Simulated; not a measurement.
# Cr4Si2O8, PBE: a self-consistent calculation at fixed positions

Program: an electronic-structure code (development build), plane waves with its own PAW datasets. The cell is strained, with displaced atoms. It was generated, and needn't be a real material.

## Input

Lengths are in Å, energies in eV and positions fractional. Keys for the starting density, mixing and convergence are left out.

```yaml
crystal:
  lattice:
    - [-2.831141, -0.007167, 4.730224]
    - [2.865849, 0.009788, 4.750867]
    - [2.865099, 5.527881, 0.011848]
  atoms:
    - { symbol: Cr, position: [0.506635, 0.463773, 0.253078] }
    - { symbol: Cr, position: [0.763293, 0.761291, 0.25239] }
    - { symbol: Cr, position: [0.526583, 0.494982, 0.762913] }
    - { symbol: Cr, position: [0.235104, 0.222572, 0.738069] }
    - { symbol: Si, position: [0.094222, 0.139053, 0.204316] }
    - { symbol: Si, position: [0.878181, 0.869804, 0.774335] }
    - { symbol: O, position: [0.297918, 0.144163, 0.098665] }
    - { symbol: O, position: [0.17299, 0.317362, 0.397502] }
    - { symbol: O, position: [0.238959, 0.78746, 0.392511] }
    - { symbol: O, position: [0.751268, 0.285307, 0.097457] }
    - { symbol: O, position: [0.687436, 0.870403, 0.927648] }
    - { symbol: O, position: [0.819261, 0.684484, 0.588965] }
    - { symbol: O, position: [0.763672, 0.223973, 0.653137] }
    - { symbol: O, position: [0.19059, 0.748622, 0.879195] }
kpoints:
  mp_grid: { grid: [4, 4, 3], shift: [0.5, 0.0, 0.0] }
magnetization:
  spin_polarized: false
scf:
  occupations: { method: fermi_dirac }
  lower_state_search: "off"
hamiltonian:
  pseudopotentials: { kind: paw }
  xc: pbe
basis:
  ecutwfc: 420
```

## Result

- Free energy: -19318.7747 eV per cell, -1379.9125 eV per atom (its zero depends on the PAW datasets)
- Energy extrapolated to zero smearing: -19318.4675 eV per cell
- Valence electrons: 112
- k-points at the start of the run: 24
- Spin: not polarised

Electrons near each atom are the smooth valence density's integral over a sphere (radii in Å: Cr 1.40, Si 1.40, O 0.95). The spheres may overlap, only waves up to 11 Å⁻¹ are summed, and the values aren't ionic charges.

| Atom | Electrons |
|---|---|
| Cr 1 | 13.37 |
| Cr 2 | 13.69 |
| Cr 3 | 13.82 |
| Cr 4 | 13.37 |
| Si 5 | 7.86 |
| Si 6 | 7.99 |
| O 7 | 5.99 |
| O 8 | 5.71 |
| O 9 | 5.76 |
| O 10 | 6.00 |
| O 11 | 5.93 |
| O 12 | 5.72 |
| O 13 | 5.85 |
| O 14 | 6.00 |

Long-wave Fourier components of the smooth valence density, as its integral over the cell times exp(-iG·r), in electrons:

| h k l | d, Å | Re | Im |
|---|---|---|---|
| 0 0 1 | 5.519 | 2.09 | 0.52 |
| 1 1 0 | 4.740 | 0.54 | -0.57 |
| 0 1 1 | 4.487 | 15.4 | 0.32 |
| 0 1 0 | 4.469 | -13.5 | -3.02 |
| 1 0 -1 | 4.462 | -13.2 | 1.17 |
| 1 0 0 | 4.446 | -13.5 | 2.80 |
| 1 1 1 | 3.597 | 2.10 | 3.56 |
| 1 1 -1 | 3.595 | 2.75 | -1.55 |
| 0 1 2 | 2.950 | -1.17 | 3.58 |
| 1 0 -2 | 2.942 | 0.92 | -1.25 |
| 0 1 -1 | 2.934 | -2.64 | -2.03 |
| 1 0 1 | 2.928 | 1.13 | 3.30 |
| 1 -1 -1 | 2.848 | -0.63 | 1.05 |
| 0 0 2 | 2.760 | -28.6 | 0.63 |

This state isn't known to be the ground state.
